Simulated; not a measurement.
# Ni2Si2Sr, PBE: a self-consistent calculation at fixed positions

Program: an electronic-structure code (development build), plane waves with its own PAW datasets. The cell is a known structure type with other elements put in, then strained and with its atoms displaced. It was generated, and needn't be a real material.

## Input

Lengths are in Å, energies in eV and positions fractional. Keys for the starting density, mixing and convergence are left out.

```yaml
crystal:
  lattice:
    - [-0.045732, 4.214914, 0.108058]
    - [4.068486, -0.045732, 0.129302]
    - [1.857447, 1.955951, -4.796692]
  atoms:
    - { symbol: Ni, position: [0.743648, 0.249197, 0.485825] }
    - { symbol: Ni, position: [0.239217, 0.73336, 0.485192] }
    - { symbol: Si, position: [0.371289, 0.381713, 0.22318] }
    - { symbol: Si, position: [0.60931, 0.612159, 0.756458] }
    - { symbol: Sr, position: [0.001788, 0.969304, 0.01708] }
kpoints:
  mp_grid: { grid: [5, 5, 4], shift: [0.5, 0.5, 0.0] }
magnetization:
  spin_polarized: false
scf:
  occupations: { method: cold, width: 0.0727 }
  lower_state_search: "off"
hamiltonian:
  pseudopotentials: { kind: paw }
  xc: pbe
basis:
  ecutwfc: 420
```

## Result

- Free energy: -16497.3187 eV per cell, -3299.4637 eV per atom (its zero depends on the PAW datasets)
- Energy extrapolated to zero smearing: -16497.3179 eV per cell
- Valence electrons: 54
- k-points at the start of the run: 51
- Spin: not polarised

Electrons near each atom are the smooth valence density's integral over a sphere (radii in Å: Ni 1.38, Si 1.40, Sr 1.40). The spheres may overlap, only waves up to 11 Å⁻¹ are summed, and the values aren't ionic charges.

| Atom | Electrons |
|---|---|
| Ni 1 | 17.64 |
| Ni 2 | 17.66 |
| Si 3 | 3.63 |
| Si 4 | 3.54 |
| Sr 5 | 8.19 |

Long-wave Fourier components of the smooth valence density, as its integral over the cell times exp(-iG·r), in electrons:

| h k l | d, Å | Re | Im |
|---|---|---|---|
| 0 0 1 | 4.903 | -24.3 | -3.67 |
| 1 0 0 | 3.945 | 3.71 | -0.23 |
| 0 1 0 | 3.840 | 1.59 | 1.01 |
| 1 0 1 | 3.796 | 2.69 | -1.12 |
| 0 1 1 | 3.670 | 4.76 | 0.52 |
| 1 -1 0 | 2.959 | -20.5 | -0.80 |
| 1 1 1 | 2.888 | -19.8 | -4.69 |
| 1 0 -1 | 2.651 | 4.45 | 0.38 |
| 0 1 -1 | 2.630 | 5.68 | 1.05 |
| 1 1 0 | 2.582 | 28.7 | 3.41 |
| 1 -1 1 | 2.544 | 28.4 | 1.14 |
| 1 -1 -1 | 2.523 | 28.3 | -2.63 |
| 1 0 2 | 2.518 | 4.58 | -0.58 |
| 0 1 2 | 2.470 | 2.77 | -0.31 |

This state isn't known to be the ground state.
